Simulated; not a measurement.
# As2Mn2O7, PBE +U: a self-consistent calculation at fixed positions

Program: an electronic-structure code (development build), plane waves with its own PAW datasets. The cell is a slab in vacuum. It was generated, and needn't be a real material.

## Input

Lengths are in Å, energies in eV and positions fractional. Keys for the starting density, mixing and convergence are left out.

```yaml
crystal:
  lattice:
    - [5.470714, 0.0, 0.0]
    - [0.529084, -4.657036, 0.0]
    - [0.0, 0.0, 18.150725]
  atoms:
    - { symbol: As, position: [0.711818, 0.445808, 0.077036] }
    - { symbol: As, position: [0.04161, 0.746639, 0.211578] }
    - { symbol: Mn, position: [0.503145, 0.172776, 0.230932], spin: 4.5 }
    - { symbol: Mn, position: [0.248949, 0.039025, 0.05238], spin: -4.5 }
    - { symbol: O, position: [0.559634, 0.712051, 0.032571] }
    - { symbol: O, position: [0.171177, 0.465465, 0.257779] }
    - { symbol: O, position: [0.888844, 0.621073, 0.141581] }
    - { symbol: O, position: [0.504518, 0.309645, 0.120497] }
    - { symbol: O, position: [0.861397, 0.981657, 0.256296] }
    - { symbol: O, position: [0.246741, 0.915297, 0.165664] }
    - { symbol: O, position: [0.90206, 0.254036, 0.03551] }
kpoints:
  mp_grid: { grid: [4, 4, 1], shift: [0.0, 0.5, 0.0] }
magnetization:
  spin_polarized: true
scf:
  occupations: { method: fermi_dirac }
hamiltonian:
  pseudopotentials: { kind: paw }
  xc: pbe
  hubbard:
    projectors: all-electron-ortho-atomic
    sites: [{ species: Mn, l: d, u_eff: 2.79 }]
basis:
  ecutwfc: 420
```

## Result

- Free energy: -21474.3756 eV per cell, -1952.2160 eV per atom (its zero depends on the PAW datasets)
- Energy extrapolated to zero smearing: -21474.3756 eV per cell
- Valence electrons: 102
- k-points at the start of the run: 8
- Spin: collinear
- Total spin moment of the cell: about 0.0 μB

Electrons near each atom are the smooth valence density's integral over a sphere (radii in Å: As 1.40, Mn 1.40, O 0.95). The spheres may overlap, only waves up to 11 Å⁻¹ are summed, and the values aren't ionic charges. The spin moments are the program's own, from other spheres that don't overlap.

| Atom | Electrons | Spin moment, μB |
|---|---|---|
| As 1 | 18.08 | 0.00 |
| As 2 | 17.41 | 0.00 |
| Mn 3 | 13.82 | 4.15 |
| Mn 4 | 13.80 | -4.11 |
| O 5 | 5.82 | -0.01 |
| O 6 | 5.77 | 0.01 |
| O 7 | 5.95 | 0.00 |
| O 8 | 5.94 | 0.01 |
| O 9 | 5.84 | 0.01 |
| O 10 | 5.83 | -0.01 |
| O 11 | 6.05 | -0.01 |

Long-wave Fourier components of the smooth valence density, as its integral over the cell times exp(-iG·r), in electrons:

| h k l | d, Å | Re | Im |
|---|---|---|---|
| 0 0 1 | 18.151 | 54.5 | -69.0 |
| 0 0 2 | 9.075 | -11.8 | -50.6 |
| 0 0 3 | 6.050 | -8.29 | -4.44 |
| 1 0 0 | 5.436 | 0.95 | -0.73 |
| 1 0 1 | 5.207 | -6.43 | -0.79 |
| 1 0 -1 | 5.207 | -0.65 | 6.41 |
| 1 0 2 | 4.663 | -6.25 | 8.67 |
| 1 0 -2 | 4.663 | -9.63 | 4.90 |
| 0 1 0 | 4.657 | 3.51 | -5.05 |
| 0 0 4 | 4.538 | 21.0 | -11.4 |
| 0 1 1 | 4.511 | -1.83 | -8.18 |
| 0 1 -1 | 4.511 | -0.10 | -1.24 |
| 0 1 2 | 4.143 | -6.43 | -3.47 |
| 0 1 -2 | 4.143 | -3.83 | -8.93 |

This state isn't known to be the ground state.
